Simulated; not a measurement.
# Re2Ag2O8, PBE: a self-consistent calculation at fixed positions

Program: an electronic-structure code (development build), plane waves with its own PAW datasets. The cell is a slab in vacuum. It was generated, and needn't be a real material.

## Input

Lengths are in Å, energies in eV and positions fractional. Keys for the starting density, mixing and convergence are left out.

```yaml
crystal:
  lattice:
    - [6.98748, 0.0, 0.0]
    - [-2.970271, 6.46562, 0.0]
    - [0.0, 0.0, 22.41412556]
  atoms:
    - { symbol: Re, position: [0.601843, 0.846725, 0.57699961] }
    - { symbol: Re, position: [0.098338, 0.848593, 0.49426061] }
    - { symbol: Ag, position: [0.592426, 0.345146, 0.49183497] }
    - { symbol: Ag, position: [0.100539, 0.351405, 0.57473041] }
    - { symbol: O, position: [0.36526, 0.445829, 0.42300039] }
    - { symbol: O, position: [0.229004, 0.814631, 0.43083205] }
    - { symbol: O, position: [0.499257, 0.586682, 0.55953466] }
    - { symbol: O, position: [0.141183, 0.718537, 0.55452984] }
    - { symbol: O, position: [0.836317, 0.751382, 0.47407851] }
    - { symbol: O, position: [0.97168, 0.387079, 0.46838674] }
    - { symbol: O, position: [0.208807, 0.125272, 0.50884042] }
    - { symbol: O, position: [0.570178, 0.981702, 0.51555624] }
kpoints:
  mp_grid: { grid: [3, 3, 1], shift: [0.0, 0.5, 0.0] }
magnetization:
  spin_polarized: false
scf:
  occupations: { method: fermi_dirac }
hamiltonian:
  pseudopotentials: { kind: paw }
  xc: pbe
basis:
  ecutwfc: 420
```

## Result

- Free energy: -41436.4295 eV per cell, -3453.0358 eV per atom (its zero depends on the PAW datasets)
- Energy extrapolated to zero smearing: -41436.1067 eV per cell
- Valence electrons: 116
- k-points at the start of the run: 5
- Spin: not polarised

Electrons near each atom are the smooth valence density's integral over a sphere (radii in Å: Re 1.40, Ag 1.40, O 0.95). The spheres may overlap, only waves up to 11 Å⁻¹ are summed, and the values aren't ionic charges.

| Atom | Electrons |
|---|---|
| Re 1 | 14.25 |
| Re 2 | 15.36 |
| Ag 3 | 17.64 |
| Ag 4 | 17.69 |
| O 5 | 5.11 |
| O 6 | 5.61 |
| O 7 | 5.67 |
| O 8 | 5.74 |
| O 9 | 5.71 |
| O 10 | 5.18 |
| O 11 | 5.64 |
| O 12 | 5.61 |

Long-wave Fourier components of the smooth valence density, as the integral over the cell of the density times exp(-iG·r), in electrons:

| h k l | d, Å | Re | Im |
|---|---|---|---|
| 0 0 1 | 22.414 | -109 | 11.3 |
| 0 0 2 | 11.207 | 89.9 | -19.3 |
| 0 0 3 | 7.471 | -63.5 | 21.8 |
| 0 1 0 | 6.466 | -8.88 | 3.35 |
| 1 0 0 | 6.349 | -0.44 | -12.1 |
| 0 1 1 | 6.212 | 7.49 | -2.73 |
| 0 1 -1 | 6.212 | 8.02 | -2.79 |
| 1 0 1 | 6.109 | -0.08 | 11.1 |
| 1 0 -1 | 6.109 | 0.79 | 10.1 |
| 1 -1 0 | 5.935 | 0.54 | 0.38 |
| 1 -1 1 | 5.737 | -15.0 | 2.78 |
| 1 -1 -1 | 5.737 | 14.1 | 2.99 |
| 0 0 4 | 5.604 | 36.2 | -18.5 |
| 0 1 2 | 5.600 | -4.12 | 1.08 |

This state isn't known to be the ground state.
